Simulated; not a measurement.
# LaRu3, PBE: a self-consistent calculation at fixed positions

Program: an electronic-structure code (development build), plane waves with its own PAW datasets. The cell is a known structure type with other elements put in, then strained and with its atoms displaced. It was generated, and needn't be a real material.

## Input

Lengths are in Å, energies in eV and positions fractional. Keys for the starting density, mixing and convergence are left out.

```yaml
crystal:
  lattice:
    - [4.17028, -0.000185, -0.020304]
    - [-0.000185, 4.156939, 0.006337]
    - [-0.020304, 0.006337, 4.14668]
  atoms:
    - { symbol: La, position: [0.996602, 0.988345, 0.005801] }
    - { symbol: Ru, position: [0.016617, 0.499994, 0.499054] }
    - { symbol: Ru, position: [0.504373, 0.001154, 0.488593] }
    - { symbol: Ru, position: [0.480008, 0.494319, 0.000887] }
kpoints:
  mp_grid: { grid: [4, 4, 4], shift: [0.0, 0.0, 0.0] }
magnetization:
  spin_polarized: false
scf:
  occupations: { method: fermi_dirac }
  lower_state_search: "off"
hamiltonian:
  pseudopotentials: { kind: paw }
  xc: pbe
basis:
  ecutwfc: 420
```

## Result

- Free energy: -23884.4261 eV per cell, -5971.1065 eV per atom (its zero depends on the PAW datasets)
- Energy extrapolated to zero smearing: -23884.3219 eV per cell
- Valence electrons: 59
- k-points at the start of the run: 36
- Spin: not polarised

Electrons near each atom are the smooth valence density's integral over a sphere (radii in Å: La 1.40, Ru 1.40). The spheres may overlap, only waves up to 11 Å⁻¹ are summed, and the values aren't ionic charges.

| Atom | Electrons |
|---|---|
| La 1 | 8.62 |
| Ru 2 | 15.05 |
| Ru 3 | 15.04 |
| Ru 4 | 15.05 |

Long-wave Fourier components of the smooth valence density, as its integral over the cell times exp(-iG·r), in electrons:

| h k l | d, Å | Re | Im |
|---|---|---|---|
| 1 0 0 | 4.170 | -5.76 | -2.34 |
| 0 1 0 | 4.157 | -5.80 | -0.06 |
| 0 0 1 | 4.146 | -5.76 | -1.25 |
| 1 0 -1 | 2.955 | -5.48 | -0.92 |
| 1 -1 0 | 2.944 | -5.55 | 1.84 |
| 1 1 0 | 2.944 | -5.65 | 3.23 |
| 0 1 1 | 2.940 | -5.54 | -0.70 |
| 0 1 -1 | 2.931 | -5.54 | 0.73 |
| 1 0 1 | 2.926 | -5.45 | 0.16 |
| 1 -1 -1 | 2.411 | 25.2 | -0.84 |
| 1 1 -1 | 2.406 | 25.0 | -0.05 |
| 1 1 1 | 2.395 | 24.9 | 0.86 |
| 1 -1 1 | 2.390 | 24.9 | 0.08 |
| 2 0 0 | 2.085 | 19.8 | -0.06 |

This state isn't known to be the ground state.
